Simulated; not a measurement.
# ZnF4, a composed functional: a self-consistent calculation at fixed positions

Program: an electronic-structure code (development build), plane waves with its own PAW datasets. The cell is a crystal's, with a point defect. It was generated, and needn't be a real material.

## Input

Lengths are in Å, energies in eV and positions fractional. Keys for the starting density, mixing and convergence are left out.

```yaml
crystal:
  lattice:
    - [4.643756, -0.001876, 0.000829]
    - [-0.001876, 4.651646, 0.000238]
    - [0.000552, 0.000159, 3.092673]
  atoms:
    - { symbol: Zn, position: [0.984452, 0.014638, 0.003965] }
    - { symbol: F, position: [0.299432, 0.263925, 0.995075] }
    - { symbol: F, position: [0.213409, 0.799266, 0.493104] }
    - { symbol: F, position: [0.673982, 0.6972, 0.083574] }
    - { symbol: F, position: [0.834826, 0.177201, 0.511224] }
kpoints:
  mp_grid: { grid: [4, 4, 6], shift: [0.5, 0.0, 0.5] }
magnetization:
  spin_polarized: false
scf:
  occupations: { method: fermi_dirac }
  lower_state_search: "off"
hamiltonian:
  pseudopotentials: { kind: paw }
  xc: { exchange: rpw86, correlation: lyp }
basis:
  ecutwfc: 420
```

## Result

- Free energy: -6607.9806 eV per cell, -1321.5961 eV per atom (its zero depends on the PAW datasets)
- Energy extrapolated to zero smearing: -6607.8227 eV per cell
- Valence electrons: 40
- k-points at the start of the run: 48
- Spin: not polarised

Electrons near each atom are the smooth valence density's integral over a sphere (radii in Å: Zn 1.40, F 0.96). The spheres may overlap, only waves up to 11 Å⁻¹ are summed, and the values aren't ionic charges.

| Atom | Electrons |
|---|---|
| Zn 1 | 11.98 |
| F 2 | 6.50 |
| F 3 | 6.50 |
| F 4 | 6.42 |
| F 5 | 6.68 |

Long-wave Fourier components of the smooth valence density, as its integral over the cell times exp(-iG·r), in electrons:

| h k l | d, Å | Re | Im |
|---|---|---|---|
| 0 1 0 | 4.652 | 11.8 | -0.91 |
| 1 0 0 | 4.644 | 9.52 | -0.17 |
| 1 -1 0 | 3.288 | 11.5 | 3.04 |
| 1 1 0 | 3.285 | 10.7 | -2.71 |
| 0 0 1 | 3.093 | 7.46 | -2.60 |
| 0 1 1 | 2.575 | 5.06 | -1.12 |
| 0 1 -1 | 2.575 | -0.85 | -2.46 |
| 1 0 1 | 2.575 | 2.33 | 1.32 |
| 1 0 -1 | 2.574 | -1.31 | -0.66 |
| 0 2 0 | 2.326 | -7.40 | -4.30 |
| 2 0 0 | 2.322 | -5.53 | 2.30 |
| 1 -1 1 | 2.253 | 21.1 | -2.76 |
| 1 -1 -1 | 2.252 | 21.1 | 1.66 |
| 1 1 1 | 2.252 | -10.1 | 1.02 |

This state isn't known to be the ground state.
